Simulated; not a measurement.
# ZrCu, PBE: a self-consistent calculation at fixed positions

Program: an electronic-structure code (development build), plane waves with its own PAW datasets. The system is an isolated atom, molecule or cluster in a periodic box.

## Input

Lengths are in Å, energies in eV and positions fractional. Keys for the starting density, mixing and convergence are left out.

```yaml
crystal:
  lattice:
    - [10.290733, 0.0, 0.0]
    - [0.0, 7.798675, 0.0]
    - [0.0, 0.0, 9.471979]
  atoms:
    - { symbol: Zr, position: [0.00935, 0.202516, 0.053201] }
    - { symbol: Cu, position: [0.283463, 0.297483, 0.964129] }
kpoints:
  mp_grid: { grid: [1, 1, 1], shift: [0.0, 0.0, 0.0] }
magnetization:
  spin_polarized: false
scf:
  occupations: { method: fermi_dirac }
  lower_state_search: "off"
hamiltonian:
  pseudopotentials: { kind: paw }
  xc: pbe
basis:
  ecutwfc: 420
```

## Result

- Free energy: -10800.6012 eV per cell, -5400.3006 eV per atom (its zero depends on the PAW datasets)
- Energy extrapolated to zero smearing: -10800.3990 eV per cell
- Valence electrons: 31
- k-points at the start of the run: 1
- Spin: not polarised

Electrons near each atom are the smooth valence density's integral over a sphere (radii in Å: Zr 1.40, Cu 1.40). The spheres may overlap, only waves up to 11 Å⁻¹ are summed, and the values aren't ionic charges.

| Atom | Electrons |
|---|---|
| Zr 1 | 9.68 |
| Cu 2 | 18.01 |

Long-wave Fourier components of the smooth valence density, as its integral over the cell times exp(-iG·r), in electrons:

| h k l | d, Å | Re | Im |
|---|---|---|---|
| 1 0 0 | 10.291 | 7.20 | -18.9 |
| 0 0 1 | 9.472 | 28.2 | 0.59 |
| 0 1 0 | 7.799 | -2.33 | -27.2 |
| 1 0 1 | 6.969 | 9.55 | -21.9 |
| 1 0 -1 | 6.969 | 2.24 | -13.7 |
| 1 1 0 | 6.215 | -13.4 | -0.87 |
| 1 -1 0 | 6.215 | 21.1 | 10.6 |
| 0 1 1 | 6.021 | -1.62 | -27.0 |
| 0 1 -1 | 6.021 | -3.24 | -23.0 |
| 1 1 1 | 5.197 | -17.5 | -4.10 |
| 1 1 -1 | 5.197 | -8.14 | 3.86 |
| 1 -1 1 | 5.197 | 22.0 | 12.1 |
| 1 -1 -1 | 5.197 | 17.4 | 6.59 |
| 2 0 0 | 5.145 | -6.86 | 5.75 |

This state isn't known to be the ground state.
